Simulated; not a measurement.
# Nd2In4P4, revPBE: a self-consistent calculation at fixed positions

Program: an electronic-structure code (development build), plane waves with its own PAW datasets. The cell is a known structure type with other elements put in, at an estimated volume. It was generated, and needn't be a real material.

## Input

Lengths are in Å, energies in eV and positions fractional. Keys for the starting density, mixing and convergence are left out.

```yaml
crystal:
  lattice:
    - [2.045646, 3.543159, 0.0]
    - [-2.045646, 3.543159, 0.0]
    - [0.0, 0.0, 17.707911]
  atoms:
    - { symbol: Nd, position: [0.0, 0.0, 0.5] }
    - { symbol: Nd, position: [0.0, 0.0, 0.0] }
    - { symbol: In, position: [0.6667, 0.6666, 0.32934] }
    - { symbol: In, position: [0.3334, 0.3333, 0.82934] }
    - { symbol: In, position: [0.6667, 0.6666, 0.17066] }
    - { symbol: In, position: [0.3333, 0.3333, 0.67066] }
    - { symbol: P, position: [0.3333, 0.3334, 0.39679] }
    - { symbol: P, position: [0.6666, 0.6667, 0.89679] }
    - { symbol: P, position: [0.3333, 0.3334, 0.10321] }
    - { symbol: P, position: [0.6667, 0.6667, 0.60321] }
kpoints:
  mp_grid: { grid: [5, 5, 1], shift: [0.0, 0.0, 0.0] }
magnetization:
  spin_polarized: false
scf:
  occupations: { method: fermi_dirac }
  lower_state_search: "off"
hamiltonian:
  pseudopotentials: { kind: paw }
  xc: revpbe
basis:
  ecutwfc: 420
```

## Result

- Free energy: -40126.4829 eV per cell, -4012.6483 eV per atom (its zero depends on the PAW datasets)
- Energy extrapolated to zero smearing: -40125.8542 eV per cell
- Valence electrons: 100
- k-points at the start of the run: 9
- Spin: not polarised

Electrons near each atom are the smooth valence density's integral over a sphere (radii in Å: Nd 1.40, In 1.40, P 1.39). The spheres may overlap, only waves up to 11 Å⁻¹ are summed, and the values aren't ionic charges.

| Atom | Electrons |
|---|---|
| Nd 1 | 11.55 |
| Nd 2 | 11.55 |
| In 3 | 11.47 |
| In 4 | 11.47 |
| In 5 | 11.47 |
| In 6 | 11.47 |
| P 7 | 4.56 |
| P 8 | 4.56 |
| P 9 | 4.56 |
| P 10 | 4.56 |

Long-wave Fourier components of the smooth valence density, as its integral over the cell times exp(-iG·r), in electrons:

| h k l | d, Å | Re | Im |
|---|---|---|---|
| 0 0 2 | 8.854 | 3.93 | 0.00 |
| 0 0 4 | 4.427 | -7.87 | 0.00 |
| 0 1 0 | 3.543 | -6.49 | 0.00 |
| 1 0 0 | 3.543 | -6.49 | 0.00 |
| 1 1 0 | 3.543 | -6.49 | 0.00 |
| 0 1 1 | 3.474 | 20.8 | 0.01 |
| 0 1 -1 | 3.474 | -20.8 | -0.01 |
| 1 0 1 | 3.474 | 20.8 | 0.00 |
| 1 0 -1 | 3.474 | -20.8 | 0.01 |
| 1 1 1 | 3.474 | -20.8 | 0.00 |
| 1 1 -1 | 3.474 | 20.8 | 0.01 |
| 0 1 2 | 3.289 | 22.3 | 0.00 |
| 0 1 -2 | 3.289 | 22.3 | 0.00 |
| 1 0 2 | 3.289 | 22.3 | -0.01 |

This state isn't known to be the ground state.
